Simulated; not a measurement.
# Zn12Y4, a composed functional: a self-consistent calculation at fixed positions

Program: an electronic-structure code (development build), plane waves with its own PAW datasets. The cell is a slab in vacuum. It was generated, and needn't be a real material.

## Input

Lengths are in Å, energies in eV and positions fractional. Keys for the starting density, mixing and convergence are left out.

```yaml
crystal:
  lattice:
    - [6.967012, 0.0, 0.0]
    - [-0.09749, 4.476791, 0.0]
    - [0.0, 0.0, 25.98077015]
  atoms:
    - { symbol: Zn, position: [0.205049, 0.236637, 0.42211667] }
    - { symbol: Zn, position: [0.283154, 0.694077, 0.61928908] }
    - { symbol: Zn, position: [0.710297, 0.17733, 0.57911395] }
    - { symbol: Zn, position: [0.812452, 0.740429, 0.38282953] }
    - { symbol: Zn, position: [0.521947, 0.227288, 0.35887065] }
    - { symbol: Zn, position: [0.960705, 0.730564, 0.55926146] }
    - { symbol: Zn, position: [0.022706, 0.1773, 0.64646718] }
    - { symbol: Zn, position: [0.464044, 0.712047, 0.43983582] }
    - { symbol: "Y", position: [0.275006, 0.229933, 0.54056517] }
    - { symbol: "Y", position: [0.221681, 0.737949, 0.32716505] }
    - { symbol: "Y", position: [0.764641, 0.226902, 0.46176195] }
    - { symbol: "Y", position: [0.72453, 0.703214, 0.67283495] }
    - { symbol: Zn, position: [0.925954, 0.226844, 0.33719637] }
    - { symbol: Zn, position: [0.583818, 0.722168, 0.54107541] }
    - { symbol: Zn, position: [0.40712, 0.209938, 0.65812486] }
    - { symbol: Zn, position: [0.08818, 0.739383, 0.46207103] }
kpoints:
  mp_grid: { grid: [3, 4, 1], shift: [0.0, 0.5, 0.0] }
magnetization:
  spin_polarized: false
scf:
  occupations: { method: fermi_dirac }
  lower_state_search: "off"
hamiltonian:
  pseudopotentials: { kind: paw }
  xc:
    exchange: { pbe: { weight: 1.0, kappa: 0.672, mu: 0.1149 } }
    correlation: lyp
efield:
  axis: 3
  dipole_correction: true
basis:
  ecutwfc: 420
```

## Result

- Free energy: -54371.4199 eV per cell, -3398.2137 eV per atom (its zero depends on the PAW datasets)
- Energy extrapolated to zero smearing: -54371.2266 eV per cell
- Valence electrons: 188
- k-points at the start of the run: 6
- Spin: not polarised

Electrons near each atom are the smooth valence density's integral over a sphere (radii in Å: Zn 1.40, Y 1.40). The spheres may overlap, only waves up to 11 Å⁻¹ are summed, and the values aren't ionic charges.

| Atom | Electrons |
|---|---|
| Zn 1 | 11.22 |
| Zn 2 | 11.23 |
| Zn 3 | 11.24 |
| Zn 4 | 11.21 |
| Zn 5 | 11.09 |
| Zn 6 | 11.18 |
| Zn 7 | 11.10 |
| Zn 8 | 11.16 |
| Y 9 | 8.82 |
| Y 10 | 8.74 |
| Y 11 | 8.82 |
| Y 12 | 8.71 |
| Zn 13 | 11.15 |
| Zn 14 | 11.28 |
| Zn 15 | 11.18 |
| Zn 16 | 11.29 |

Long-wave Fourier components of the smooth valence density, as its integral over the cell times exp(-iG·r), in electrons:

| h k l | d, Å | Re | Im |
|---|---|---|---|
| 0 0 1 | 25.981 | -143 | 0.58 |
| 0 0 2 | 12.990 | 43.7 | -0.82 |
| 0 0 3 | 8.660 | 33.7 | 0.44 |
| 1 0 0 | 6.965 | 2.34 | -1.64 |
| 1 0 1 | 6.728 | -0.89 | -5.26 |
| 1 0 -1 | 6.728 | -1.04 | 7.23 |
| 0 0 4 | 6.495 | -46.8 | 0.46 |
| 1 0 2 | 6.139 | -2.64 | 5.65 |
| 1 0 -2 | 6.139 | -0.44 | -4.72 |
| 1 0 3 | 5.428 | 1.22 | -0.23 |
| 1 0 -3 | 5.428 | 3.28 | -2.91 |
| 0 0 5 | 5.196 | 14.8 | -1.11 |
| 1 0 4 | 4.750 | 10.4 | -3.15 |
| 1 0 -4 | 4.750 | -11.0 | 5.93 |

This state isn't known to be the ground state.
